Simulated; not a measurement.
# TiTe2, PBE: a self-consistent calculation at fixed positions

Program: an electronic-structure code (development build), plane waves with its own PAW datasets. The cell is a known structure type with other elements put in, at an estimated volume. It was generated, and needn't be a real material.

## Input

Lengths are in Å, energies in eV and positions fractional. Keys for the starting density, mixing and convergence are left out.

```yaml
crystal:
  lattice:
    - [3.747306, 0.0, 0.0]
    - [-1.873653, 3.245265, 0.0]
    - [0.0, 0.0, 6.358647]
  atoms:
    - { symbol: Ti, position: [0.0, 0.0, 0.0] }
    - { symbol: Te, position: [0.3333, 0.6667, 0.25] }
    - { symbol: Te, position: [0.6667, 0.3333, 0.75] }
kpoints:
  mp_grid: { grid: [6, 6, 3], shift: [0.0, 0.0, 0.5] }
magnetization:
  spin_polarized: false
scf:
  occupations: { method: gaussian, width: 0.1593 }
  lower_state_search: "off"
hamiltonian:
  pseudopotentials: { kind: paw }
  xc: pbe
basis:
  ecutwfc: 420
```

## Result

- Free energy: -16461.4893 eV per cell, -5487.1631 eV per atom (its zero depends on the PAW datasets)
- Energy extrapolated to zero smearing: -16461.4804 eV per cell
- Valence electrons: 44
- k-points at the start of the run: 34
- Spin: not polarised

Electrons near each atom are the smooth valence density's integral over a sphere (radii in Å: Ti 1.40, Te 1.40). The spheres may overlap, only waves up to 11 Å⁻¹ are summed, and the values aren't ionic charges.

| Atom | Electrons |
|---|---|
| Ti 1 | 11.04 |
| Te 2 | 14.22 |
| Te 3 | 14.22 |

Long-wave Fourier components of the smooth valence density, as its integral over the cell times exp(-iG·r), in electrons:

| h k l | d, Å | Re | Im |
|---|---|---|---|
| 0 0 1 | 6.359 | 10.5 | 0.00 |
| 0 1 0 | 3.245 | -2.30 | 0.00 |
| 1 0 0 | 3.245 | -2.30 | 0.00 |
| 1 -1 0 | 3.245 | -2.32 | 0.00 |
| 0 0 2 | 3.179 | -12.1 | 0.00 |
| 0 1 1 | 2.891 | 22.8 | 0.00 |
| 0 1 -1 | 2.891 | -8.72 | 0.00 |
| 1 0 1 | 2.891 | -8.72 | 0.00 |
| 1 0 -1 | 2.891 | 22.8 | 0.00 |
| 1 -1 1 | 2.891 | 22.8 | 0.00 |
| 1 -1 -1 | 2.891 | -8.71 | 0.00 |
| 0 1 2 | 2.271 | 12.6 | 0.00 |
| 0 1 -2 | 2.271 | 12.6 | 0.00 |
| 1 0 2 | 2.271 | 12.6 | 0.00 |

This state isn't known to be the ground state.
